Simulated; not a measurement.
# Co4Br8, PBE: a self-consistent calculation at fixed positions

Program: an electronic-structure code (development build), plane waves with its own PAW datasets. The cell is strained, with displaced atoms. It was generated, and needn't be a real material.

## Input

Lengths are in Å, energies in eV and positions fractional. Keys for the starting density, mixing and convergence are left out.

```yaml
crystal:
  lattice:
    - [5.621777, 3.228888, -0.003006]
    - [-3.759743, 6.478374, 0.016467]
    - [-0.009346, 0.010415, 6.192149]
  atoms:
    - { symbol: Co, position: [0.987821, 0.994289, 0.99333] }
    - { symbol: Co, position: [0.995806, 0.487551, 0.011861] }
    - { symbol: Co, position: [0.496356, 0.775349, 0.994719] }
    - { symbol: Co, position: [0.510249, 0.244472, 0.005656] }
    - { symbol: Br, position: [0.166724, 0.262419, 0.246365] }
    - { symbol: Br, position: [0.172131, 0.756122, 0.243567] }
    - { symbol: Br, position: [0.653479, 0.975275, 0.268177] }
    - { symbol: Br, position: [0.691809, 0.490802, 0.268465] }
    - { symbol: Br, position: [0.328124, 0.496727, 0.731921] }
    - { symbol: Br, position: [0.340334, 0.999169, 0.745263] }
    - { symbol: Br, position: [0.826877, 0.246621, 0.753604] }
    - { symbol: Br, position: [0.866129, 0.737641, 0.766034] }
kpoints:
  mp_grid: { grid: [3, 3, 3], shift: [0.5, 0.0, 0.5] }
magnetization:
  spin_polarized: false
scf:
  occupations: { method: fermi_dirac }
  lower_state_search: "off"
hamiltonian:
  pseudopotentials: { kind: paw }
  xc: pbe
basis:
  ecutwfc: 420
```

## Result

- Free energy: -42769.7906 eV per cell, -3564.1492 eV per atom (its zero depends on the PAW datasets)
- Energy extrapolated to zero smearing: -42769.4244 eV per cell
- Valence electrons: 124
- k-points at the start of the run: 14
- Spin: not polarised

Electrons near each atom are the smooth valence density's integral over a sphere (radii in Å: Co 1.39, Br 1.40). The spheres may overlap, only waves up to 11 Å⁻¹ are summed, and the values aren't ionic charges.

| Atom | Electrons |
|---|---|
| Co 1 | 16.11 |
| Co 2 | 16.22 |
| Co 3 | 16.11 |
| Co 4 | 16.04 |
| Br 5 | 6.01 |
| Br 6 | 6.00 |
| Br 7 | 6.01 |
| Br 8 | 5.99 |
| Br 9 | 5.96 |
| Br 10 | 6.01 |
| Br 11 | 6.03 |
| Br 12 | 6.03 |

Long-wave Fourier components of the smooth valence density, as the integral over the cell of the density times exp(-iG·r), in electrons:

| h k l | d, Å | Re | Im |
|---|---|---|---|
| 0 1 0 | 7.490 | 2.45 | -0.37 |
| 1 0 0 | 6.483 | 0.90 | 1.74 |
| 0 0 1 | 6.192 | 61.3 | -0.54 |
| 1 -1 0 | 4.913 | -6.21 | 0.22 |
| 1 1 0 | 4.891 | -2.87 | 0.39 |
| 0 1 1 | 4.783 | 2.81 | 1.39 |
| 0 1 -1 | 4.762 | 3.86 | -2.15 |
| 1 0 -1 | 4.480 | 0.78 | 2.05 |
| 1 0 1 | 4.476 | 1.80 | 1.81 |
| 1 -1 -1 | 3.855 | -3.78 | -0.76 |
| 1 1 1 | 3.842 | -2.47 | 3.02 |
| 1 -1 1 | 3.842 | -3.90 | 1.88 |
| 1 1 -1 | 3.834 | -0.88 | -2.50 |
| 0 2 0 | 3.745 | 0.45 | 8.54 |

This state isn't known to be the ground state. Spin polarisation was switched off, and a magnetic state may lie much lower.
